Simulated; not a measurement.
# Pd4Lu4Pb2, PBE: a self-consistent calculation at fixed positions

Program: an electronic-structure code (development build), plane waves with its own PAW datasets. The cell is a known structure type with other elements put in, then strained and with its atoms displaced. It was generated, and needn't be a real material.

## Input

Lengths are in Å, energies in eV and positions fractional. Keys for the starting density, mixing and convergence are left out.

```yaml
crystal:
  lattice:
    - [7.482841, 0.09019, 0.120838]
    - [0.09019, 7.490072, -0.201632]
    - [0.05816, -0.097046, 3.560066]
  atoms:
    - { symbol: Pd, position: [0.37023, 0.856298, 0.004075] }
    - { symbol: Pd, position: [0.140569, 0.402392, 0.042235] }
    - { symbol: Pd, position: [0.626816, 0.137735, 0.023856] }
    - { symbol: Pd, position: [0.88367, 0.647445, 0.960782] }
    - { symbol: Lu, position: [0.180365, 0.661913, 0.514527] }
    - { symbol: Lu, position: [0.328237, 0.172625, 0.534446] }
    - { symbol: Lu, position: [0.828496, 0.344168, 0.569887] }
    - { symbol: Lu, position: [0.696658, 0.828251, 0.546103] }
    - { symbol: Pb, position: [0.014115, 0.031794, 0.955148] }
    - { symbol: Pb, position: [0.504726, 0.516876, 0.064629] }
kpoints:
  mp_grid: { grid: [3, 3, 5], shift: [0.0, 0.5, 0.5] }
magnetization:
  spin_polarized: false
scf:
  occupations: { method: fermi_dirac }
  lower_state_search: "off"
hamiltonian:
  pseudopotentials: { kind: paw }
  xc: pbe
basis:
  ecutwfc: 420
```

## Result

- Free energy: -110640.2592 eV per cell, -11064.0259 eV per atom (its zero depends on the PAW datasets)
- Energy extrapolated to zero smearing: -110640.1886 eV per cell
- Valence electrons: 200
- k-points at the start of the run: 23
- Spin: not polarised

Electrons near each atom are the smooth valence density's integral over a sphere (radii in Å: Pd 1.40, Lu 1.40, Pb 1.40). The spheres may overlap, only waves up to 11 Å⁻¹ are summed, and the values aren't ionic charges.

| Atom | Electrons |
|---|---|
| Pd 1 | 17.49 |
| Pd 2 | 17.60 |
| Pd 3 | 17.45 |
| Pd 4 | 17.64 |
| Lu 5 | 23.16 |
| Lu 6 | 22.96 |
| Lu 7 | 23.00 |
| Lu 8 | 23.05 |
| Pb 9 | 12.21 |
| Pb 10 | 12.24 |

Long-wave Fourier components of the smooth valence density, as its integral over the cell times exp(-iG·r), in electrons:

| h k l | d, Å | Re | Im |
|---|---|---|---|
| 0 1 0 | 7.480 | -6.03 | 3.42 |
| 1 0 0 | 7.478 | 2.09 | -1.84 |
| 1 1 0 | 5.357 | -25.9 | 5.07 |
| 1 -1 0 | 5.223 | -24.9 | 0.75 |
| 0 2 0 | 3.740 | -24.4 | -5.26 |
| 2 0 0 | 3.739 | -32.8 | 3.30 |
| 0 0 1 | 3.555 | -3.94 | 15.6 |
| 1 2 0 | 3.380 | -17.9 | -4.08 |
| 2 1 0 | 3.379 | 11.6 | -2.01 |
| 1 -2 0 | 3.312 | 26.7 | -5.04 |
| 2 -1 0 | 3.311 | -10.4 | 5.76 |
| 0 1 -1 | 3.281 | 1.89 | -3.04 |
| 1 0 1 | 3.253 | -11.5 | 7.17 |
| 1 0 -1 | 3.170 | 8.17 | -8.64 |

This state isn't known to be the ground state.
